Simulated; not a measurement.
# Sb2NdNi2, PBE: a self-consistent calculation at fixed positions

Program: an electronic-structure code (development build), plane waves with its own PAW datasets. The cell matches entry 1538980 of the Crystallography Open Database, at 1.008 times its volume per atom.

## Input

Lengths are in Å, energies in eV and positions fractional. Keys for the starting density, mixing and convergence are left out.

```yaml
crystal:
  lattice:
    - [0.0, 4.307173, 0.0]
    - [4.307173, 0.0, 0.0]
    - [2.153586, 2.153586, -4.966536]
  atoms:
    - { symbol: Sb, position: [0.375, 0.375, 0.25] }
    - { symbol: Sb, position: [0.625, 0.625, 0.75] }
    - { symbol: Nd, position: [0.0, 0.0, 0.0] }
    - { symbol: Ni, position: [0.75, 0.25, 0.5] }
    - { symbol: Ni, position: [0.25, 0.75, 0.5] }
kpoints:
  mp_grid: { grid: [5, 5, 4], shift: [0.0, 0.0, 0.0] }
magnetization:
  spin_polarized: false
scf:
  occupations: { method: fermi_dirac }
  lower_state_search: "off"
hamiltonian:
  pseudopotentials: { kind: paw }
  xc: pbe
basis:
  ecutwfc: 420
```

## Result

- Free energy: -31979.9430 eV per cell, -6395.9886 eV per atom (its zero depends on the PAW datasets)
- Energy extrapolated to zero smearing: -31979.6234 eV per cell
- Valence electrons: 80
- k-points at the start of the run: 33
- Spin: not polarised

Electrons near each atom are the smooth valence density's integral over a sphere (radii in Å: Sb 1.40, Nd 1.40, Ni 1.38). The spheres may overlap, only waves up to 11 Å⁻¹ are summed, and the values aren't ionic charges.

| Atom | Electrons |
|---|---|
| Sb 1 | 13.60 |
| Sb 2 | 13.60 |
| Nd 3 | 11.61 |
| Ni 4 | 17.92 |
| Ni 5 | 17.92 |

Long-wave Fourier components of the smooth valence density, as its integral over the cell times exp(-iG·r), in electrons:

| h k l | d, Å | Re | Im |
|---|---|---|---|
| 0 0 1 | 4.966 | -22.0 | 0.00 |
| 0 1 0 | 3.952 | -6.51 | 0.00 |
| 0 1 1 | 3.952 | -6.51 | 0.00 |
| 1 0 0 | 3.952 | -6.51 | 0.00 |
| 1 0 1 | 3.952 | -6.51 | 0.00 |
| 1 1 1 | 3.046 | -2.95 | 0.00 |
| 1 -1 0 | 3.046 | -2.95 | 0.00 |
| 0 1 2 | 2.625 | 16.5 | 0.00 |
| 0 1 -1 | 2.625 | 16.5 | 0.00 |
| 1 0 2 | 2.625 | 16.5 | 0.00 |
| 1 0 -1 | 2.625 | 16.5 | 0.00 |
| 1 1 0 | 2.596 | 30.6 | 0.00 |
| 1 -1 1 | 2.596 | 30.6 | 0.00 |
| 1 -1 -1 | 2.596 | 30.6 | 0.00 |

This state isn't known to be the ground state.
